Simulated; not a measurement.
# NiSi7C8, PBE +U: a self-consistent calculation at fixed positions

Program: an electronic-structure code (development build), plane waves with its own PAW datasets. The cell is a crystal's, with a point defect. It was generated, and needn't be a real material.

## Input

Lengths are in Å, energies in eV and positions fractional. Keys for the starting density, mixing and convergence are left out.

```yaml
crystal:
  lattice:
    - [0.0, 4.37849423, 4.37849423]
    - [4.37849423, 0.0, 4.37849423]
    - [4.37849423, 4.37849423, 0.0]
  atoms:
    - { symbol: Ni, position: [0.0, 0.0, 0.0], spin: 3.0 }
    - { symbol: Si, position: [0.0, 0.0, 0.5] }
    - { symbol: Si, position: [0.0, 0.5, 0.0] }
    - { symbol: Si, position: [0.0, 0.5, 0.5] }
    - { symbol: Si, position: [0.5, 0.0, 0.0] }
    - { symbol: Si, position: [0.5, 0.0, 0.5] }
    - { symbol: Si, position: [0.5, 0.5, 0.0] }
    - { symbol: Si, position: [0.5, 0.5, 0.5] }
    - { symbol: C, position: [0.125, 0.125, 0.125] }
    - { symbol: C, position: [0.125, 0.125, 0.625] }
    - { symbol: C, position: [0.125, 0.625, 0.125] }
    - { symbol: C, position: [0.125, 0.625, 0.625] }
    - { symbol: C, position: [0.625, 0.125, 0.125] }
    - { symbol: C, position: [0.625, 0.125, 0.625] }
    - { symbol: C, position: [0.625, 0.625, 0.125] }
    - { symbol: C, position: [0.625, 0.625, 0.625] }
kpoints:
  mp_grid: { grid: [4, 4, 4], shift: [0.0, 0.0, 0.0] }
magnetization:
  spin_polarized: true
scf:
  occupations: { method: fermi_dirac }
hamiltonian:
  pseudopotentials: { kind: paw }
  xc: pbe
  hubbard:
    projectors: all-electron-ortho-atomic
    sites: [{ species: Ni, l: d, u_eff: 3.82 }]
basis:
  ecutwfc: 420
total_charge: -1
```

## Result

- Free energy: -12284.7773 eV per cell, -767.7986 eV per atom (its zero depends on the PAW datasets)
- Energy extrapolated to zero smearing: -12284.7162 eV per cell
- Valence electrons: 79
- k-points at the start of the run: 8
- Spin: collinear
- Total spin moment of the cell: about 0.8 μB

Electrons near each atom are the smooth valence density's integral over a sphere (radii in Å: Ni 1.38, Si 1.40, C 1.06). The spheres may overlap, only waves up to 11 Å⁻¹ are summed, and the values aren't ionic charges. The spin moments are the program's own, from other spheres that don't overlap.

| Atom | Electrons | Spin moment, μB |
|---|---|---|
| Ni 1 | 18.68 | 0.40 |
| Si 2 | 4.52 | 0.00 |
| Si 3 | 4.52 | 0.00 |
| Si 4 | 4.52 | 0.00 |
| Si 5 | 4.52 | 0.00 |
| Si 6 | 4.52 | 0.00 |
| Si 7 | 4.52 | 0.00 |
| Si 8 | 4.50 | 0.00 |
| C 9 | 4.16 | 0.03 |
| C 10 | 4.16 | 0.03 |
| C 11 | 4.16 | 0.03 |
| C 12 | 4.25 | 0.00 |
| C 13 | 4.16 | 0.03 |
| C 14 | 4.25 | 0.00 |
| C 15 | 4.25 | 0.00 |
| C 16 | 4.25 | 0.00 |

Eigenvalues of the Hubbard occupation matrices (spin up; spin down):

- Ni 1 3d: 0.86 0.86 0.86 0.98 0.98; 0.73 0.73 0.73 0.97 0.97

Long-wave Fourier components of the smooth valence density, as its integral over the cell times exp(-iG·r), in electrons:

| h k l | d, Å | Re | Im |
|---|---|---|---|
| 0 0 1 | 5.056 | 13.7 | -0.04 |
| 0 1 0 | 5.056 | 13.7 | -0.04 |
| 1 0 0 | 5.056 | 13.7 | -0.04 |
| 1 1 1 | 5.056 | 13.7 | 0.04 |
| 0 1 1 | 4.378 | 13.4 | 0.00 |
| 1 0 1 | 4.378 | 13.4 | 0.00 |
| 1 1 0 | 4.378 | 13.4 | 0.00 |
| 0 1 -1 | 3.096 | 12.7 | 0.00 |
| 1 0 -1 | 3.096 | 12.7 | 0.00 |
| 1 1 2 | 3.096 | 12.7 | 0.00 |
| 1 2 1 | 3.096 | 12.7 | 0.00 |
| 1 -1 0 | 3.096 | 12.7 | 0.00 |
| 2 1 1 | 3.096 | 12.7 | 0.00 |
| 0 1 2 | 2.640 | 12.1 | 0.09 |

This state isn't known to be the ground state.
